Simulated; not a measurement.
# Br3ClBe2, r2SCAN: a self-consistent calculation at fixed positions

Program: an electronic-structure code (development build), plane waves with its own PAW datasets. The cell is a crystal's, with a point defect. It was generated, and needn't be a real material.

## Input

Lengths are in Å, energies in eV and positions fractional. Keys for the starting density, mixing and convergence are left out.

```yaml
crystal:
  lattice:
    - [0.062284, 0.05381, 5.494624]
    - [5.620599, -0.101138, 0.062577]
    - [2.684675, 5.079612, -2.665519]
  atoms:
    - { symbol: Br, position: [0.123989, 0.092507, 0.232146] }
    - { symbol: Br, position: [0.886205, 0.90439, 0.755564] }
    - { symbol: Br, position: [0.387557, 0.317929, 0.785569] }
    - { symbol: Cl, position: [0.621082, 0.665122, 0.242516] }
    - { symbol: Be, position: [0.243118, 0.992039, 0.998096] }
    - { symbol: Be, position: [0.750986, 0.999316, 0.999395] }
kpoints:
  mp_grid: { grid: [4, 4, 4], shift: [0.5, 0.0, 0.5] }
magnetization:
  spin_polarized: false
scf:
  occupations: { method: fermi_dirac }
  lower_state_search: "off"
hamiltonian:
  pseudopotentials: { kind: paw }
  xc: r2scan
basis:
  ecutwfc: 500
```

## Result

- Free energy: -9656.1150 eV per cell, -1609.3525 eV per atom (its zero depends on the PAW datasets)
- Energy extrapolated to zero smearing: -9656.1150 eV per cell
- Valence electrons: 32
- k-points at the start of the run: 32
- Spin: not polarised

Electrons near each atom are the smooth valence density's integral over a sphere (radii in Å: Br 1.40, Cl 1.28, Be 1.31). The spheres may overlap, only waves up to 11 Å⁻¹ are summed, and the values aren't ionic charges.

| Atom | Electrons |
|---|---|
| Br 1 | 6.22 |
| Br 2 | 6.20 |
| Br 3 | 6.20 |
| Cl 4 | 6.22 |
| Be 5 | 2.22 |
| Be 6 | 2.04 |

Long-wave Fourier components of the smooth valence density, as its integral over the cell times exp(-iG·r), in electrons:

| h k l | d, Å | Re | Im |
|---|---|---|---|
| 0 0 1 | 5.154 | 4.57 | -0.48 |
| 0 1 0 | 5.010 | 5.78 | 0.21 |
| 1 0 0 | 4.889 | -0.33 | 0.25 |
| 0 1 1 | 4.858 | 5.76 | -0.21 |
| 1 0 -1 | 4.807 | -0.56 | -1.29 |
| 1 1 0 | 3.973 | -0.19 | -0.62 |
| 1 -1 -1 | 3.883 | -0.04 | 0.32 |
| 1 1 -1 | 3.164 | 12.6 | 0.12 |
| 1 -1 0 | 3.162 | 12.7 | -0.62 |
| 1 1 1 | 3.130 | -12.6 | 0.37 |
| 1 -1 -2 | 3.044 | -12.0 | -0.01 |
| 0 1 -1 | 2.980 | -1.55 | -1.21 |
| 1 0 1 | 2.940 | 0.10 | 0.10 |
| 1 0 -2 | 2.887 | -0.03 | 0.26 |

This state isn't known to be the ground state.
